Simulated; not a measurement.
# Rb, r2SCAN: a self-consistent calculation at fixed positions

Program: an electronic-structure code (development build), plane waves with its own PAW datasets. The system is an isolated atom, molecule or cluster in a periodic box.

## Input

Lengths are in Å, energies in eV and positions fractional. Keys for the starting density, mixing and convergence are left out.

```yaml
crystal:
  lattice:
    - [8.475542, 0.0, 0.0]
    - [0.0, 8.73561, 0.0]
    - [0.0, 0.0, 8.55549]
  atoms:
    - { symbol: Rb, position: [0.5, 0.5, 0.5], spin: 1.0 }
kpoints:
  mp_grid: { grid: [1, 1, 1], shift: [0.0, 0.0, 0.0] }
magnetization:
  spin_polarized: true
scf:
  occupations: { method: fermi_dirac }
hamiltonian:
  pseudopotentials: { kind: paw }
  xc: r2scan
basis:
  ecutwfc: 500
```

## Result

- Free energy: -3277.5892 eV per cell, -3277.5892 eV per atom (its zero depends on the PAW datasets)
- Energy extrapolated to zero smearing: -3277.5729 eV per cell
- Valence electrons: 9
- k-points at the start of the run: 1
- Spin: collinear
- Total spin moment of the cell: about 0.9 μB

Electrons near each atom are the smooth valence density's integral over a sphere (radii in Å: Rb 1.40). The spheres may overlap, only waves up to 11 Å⁻¹ are summed, and the values aren't ionic charges. The spin moments are the program's own, from other spheres that don't overlap.

| Atom | Electrons | Spin moment, μB |
|---|---|---|
| Rb 1 | 7.42 | 0.68 |

Long-wave Fourier components of the smooth valence density, as its integral over the cell times exp(-iG·r), in electrons:

| h k l | d, Å | Re | Im |
|---|---|---|---|
| 0 1 0 | 8.736 | -7.76 | 0.00 |
| 0 0 1 | 8.556 | -7.71 | 0.00 |
| 1 0 0 | 8.476 | -7.69 | 0.00 |
| 0 1 1 | 6.112 | 6.96 | 0.00 |
| 0 1 -1 | 6.112 | 6.96 | 0.00 |
| 1 1 0 | 6.083 | 6.94 | 0.00 |
| 1 -1 0 | 6.083 | 6.94 | 0.00 |
| 1 0 1 | 6.021 | 6.91 | 0.00 |
| 1 0 -1 | 6.021 | 6.91 | 0.00 |
| 1 1 1 | 4.958 | -6.33 | 0.00 |
| 1 1 -1 | 4.958 | -6.33 | 0.00 |
| 1 -1 1 | 4.958 | -6.33 | 0.00 |
| 1 -1 -1 | 4.958 | -6.33 | 0.00 |
| 0 2 0 | 4.368 | 5.92 | 0.00 |

This state isn't known to be the ground state.
